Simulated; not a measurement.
# Co4Er4Ge8, PBE: a self-consistent calculation at fixed positions

Program: an electronic-structure code (development build), plane waves with its own PAW datasets. The cell is a known structure type with other elements put in, at an estimated volume. It was generated, and needn't be a real material.

## Input

Lengths are in Å, energies in eV and positions fractional. Keys for the starting density, mixing and convergence are left out.

```yaml
crystal:
  lattice:
    - [0.0, 0.0, 8.54999]
    - [4.217745, 0.0, 0.0]
    - [2.108873, 7.995258, -4.274995]
  atoms:
    - { symbol: Co, position: [0.4006, 0.3534, 0.2932] }
    - { symbol: Co, position: [0.1074, 0.6466, 0.7068] }
    - { symbol: Co, position: [0.5994, 0.6466, 0.7068] }
    - { symbol: Co, position: [0.8926, 0.3534, 0.2932] }
    - { symbol: Er, position: [0.6866, 0.8134, 0.3732] }
    - { symbol: Er, position: [0.3134, 0.1866, 0.6268] }
    - { symbol: Ge, position: [0.5848, 0.4152, 0.1696] }
    - { symbol: Ge, position: [0.4152, 0.5848, 0.8304] }
    - { symbol: Ge, position: [0.0753, 0.4247, 0.1506] }
    - { symbol: Ge, position: [0.9247, 0.5753, 0.8494] }
    - { symbol: Er, position: [0.2595, 0.0, 0.0] }
    - { symbol: Er, position: [0.7405, 0.0, 0.0] }
    - { symbol: Ge, position: [0.6324, 0.2091, 0.5818] }
    - { symbol: Ge, position: [0.0506, 0.7909, 0.4182] }
    - { symbol: Ge, position: [0.3676, 0.7909, 0.4182] }
    - { symbol: Ge, position: [0.9494, 0.2091, 0.5818] }
kpoints:
  mp_grid: { grid: [3, 5, 3], shift: [0.0, 0.5, 0.0] }
magnetization:
  spin_polarized: false
scf:
  occupations: { method: fermi_dirac }
  lower_state_search: "off"
hamiltonian:
  pseudopotentials: { kind: paw }
  xc: pbe
basis:
  ecutwfc: 420
```

## Result

- Free energy: -103216.3536 eV per cell, -6451.0221 eV per atom (its zero depends on the PAW datasets)
- Energy extrapolated to zero smearing: -103215.1681 eV per cell
- Valence electrons: 268
- k-points at the start of the run: 16
- Spin: not polarised

Electrons near each atom are the smooth valence density's integral over a sphere (radii in Å: Co 1.39, Er 1.40, Ge 1.40). The spheres may overlap, only waves up to 11 Å⁻¹ are summed, and the values aren't ionic charges.

| Atom | Electrons |
|---|---|
| Co 1 | 16.96 |
| Co 2 | 16.96 |
| Co 3 | 16.96 |
| Co 4 | 16.96 |
| Er 5 | 20.18 |
| Er 6 | 20.18 |
| Ge 7 | 13.32 |
| Ge 8 | 13.32 |
| Ge 9 | 13.01 |
| Ge 10 | 13.01 |
| Er 11 | 19.93 |
| Er 12 | 19.93 |
| Ge 13 | 13.09 |
| Ge 14 | 13.09 |
| Ge 15 | 13.09 |
| Ge 16 | 13.09 |

Long-wave Fourier components of the smooth valence density, as its integral over the cell times exp(-iG·r), in electrons:

| h k l | d, Å | Re | Im |
|---|---|---|---|
| 0 0 1 | 7.995 | -22.8 | 0.00 |
| 1 0 0 | 7.540 | -11.2 | 0.00 |
| 1 0 -1 | 7.540 | -11.2 | 0.00 |
| 1 0 1 | 4.523 | 19.1 | 0.00 |
| 1 0 -2 | 4.523 | 19.1 | 0.00 |
| 2 0 -1 | 4.275 | -30.8 | 0.00 |
| 0 1 0 | 4.078 | -15.2 | 0.00 |
| 0 1 1 | 4.078 | -15.2 | 0.00 |
| 0 0 2 | 3.998 | -11.8 | 0.00 |
| 1 1 0 | 3.783 | -10.0 | 0.00 |
| 1 -1 -1 | 3.783 | -10.0 | 0.00 |
| 2 0 0 | 3.770 | -2.32 | 0.00 |
| 2 0 -2 | 3.770 | -2.32 | 0.00 |
| 1 1 1 | 3.419 | -2.00 | 0.00 |

This state isn't known to be the ground state.
